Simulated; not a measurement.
# Sr4Pd4Al2, a composed functional: a self-consistent calculation at fixed positions

Program: an electronic-structure code (development build), plane waves with its own PAW datasets. The cell is strained, with displaced atoms. It was generated, and needn't be a real material.

## Input

Lengths are in Å, energies in eV and positions fractional. Keys for the starting density, mixing and convergence are left out.

```yaml
crystal:
  lattice:
    - [-5.324738, -0.048139, 3.035447]
    - [5.324062, 0.009238, 3.034282]
    - [0.042586, 7.876477, 2.984715]
  atoms:
    - { symbol: Sr, position: [0.323908, 0.658719, 0.098073] }
    - { symbol: Sr, position: [0.697916, 0.417967, 0.87635] }
    - { symbol: Sr, position: [0.364305, 0.553742, 0.584437] }
    - { symbol: Sr, position: [0.144031, 0.989979, 0.397486] }
    - { symbol: Pd, position: [0.782607, 0.089569, 0.245169] }
    - { symbol: Pd, position: [0.301639, 0.938849, 0.767225] }
    - { symbol: Pd, position: [0.813542, 0.975554, 0.747786] }
    - { symbol: Pd, position: [0.725975, 0.623509, 0.262942] }
    - { symbol: Al, position: [0.965122, 0.954725, 0.025746] }
    - { symbol: Al, position: [0.737645, 0.175645, 0.525131] }
kpoints:
  mp_grid: { grid: [4, 4, 3], shift: [0.5, 0.5, 0.0] }
magnetization:
  spin_polarized: false
scf:
  occupations: { method: fermi_dirac, width: 0.0232 }
  lower_state_search: "off"
hamiltonian:
  pseudopotentials: { kind: paw }
  xc: { exchange: { rpbe: 0.72, b88: 0.28 }, correlation: lda }
basis:
  ecutwfc: 420
```

## Result

- Free energy: -43636.8490 eV per cell, -4363.6849 eV per atom (its zero depends on the PAW datasets)
- Energy extrapolated to zero smearing: -43636.8445 eV per cell
- Valence electrons: 118
- k-points at the start of the run: 24
- Spin: not polarised

Electrons near each atom are the smooth valence density's integral over a sphere (radii in Å: Sr 1.40, Pd 1.40, Al 1.40). The spheres may overlap, only waves up to 11 Å⁻¹ are summed, and the values aren't ionic charges.

| Atom | Electrons |
|---|---|
| Sr 1 | 8.08 |
| Sr 2 | 8.06 |
| Sr 3 | 8.09 |
| Sr 4 | 8.09 |
| Pd 5 | 17.40 |
| Pd 6 | 17.31 |
| Pd 7 | 17.42 |
| Pd 8 | 17.47 |
| Al 9 | 2.43 |
| Al 10 | 2.29 |

Long-wave Fourier components of the smooth valence density, as its integral over the cell times exp(-iG·r), in electrons:

| h k l | d, Å | Re | Im |
|---|---|---|---|
| 0 0 1 | 7.895 | -0.43 | 0.20 |
| 1 -1 0 | 5.324 | 7.00 | 7.21 |
| 1 0 0 | 5.027 | -2.30 | 21.4 |
| 0 1 0 | 5.010 | 24.3 | 15.0 |
| 0 1 1 | 4.993 | -4.29 | 18.9 |
| 1 0 1 | 4.977 | 19.0 | 0.04 |
| 1 -1 -1 | 4.436 | -13.2 | 6.98 |
| 1 -1 1 | 4.392 | -3.31 | -10.6 |
| 0 0 2 | 3.947 | -46.2 | 4.05 |
| 1 0 -1 | 3.756 | -21.8 | 7.84 |
| 0 1 -1 | 3.736 | -2.60 | -15.3 |
| 0 1 2 | 3.715 | -22.7 | 0.66 |
| 1 0 2 | 3.695 | -10.2 | -24.7 |
| 1 -1 -2 | 3.188 | -24.2 | -5.30 |

This state isn't known to be the ground state.
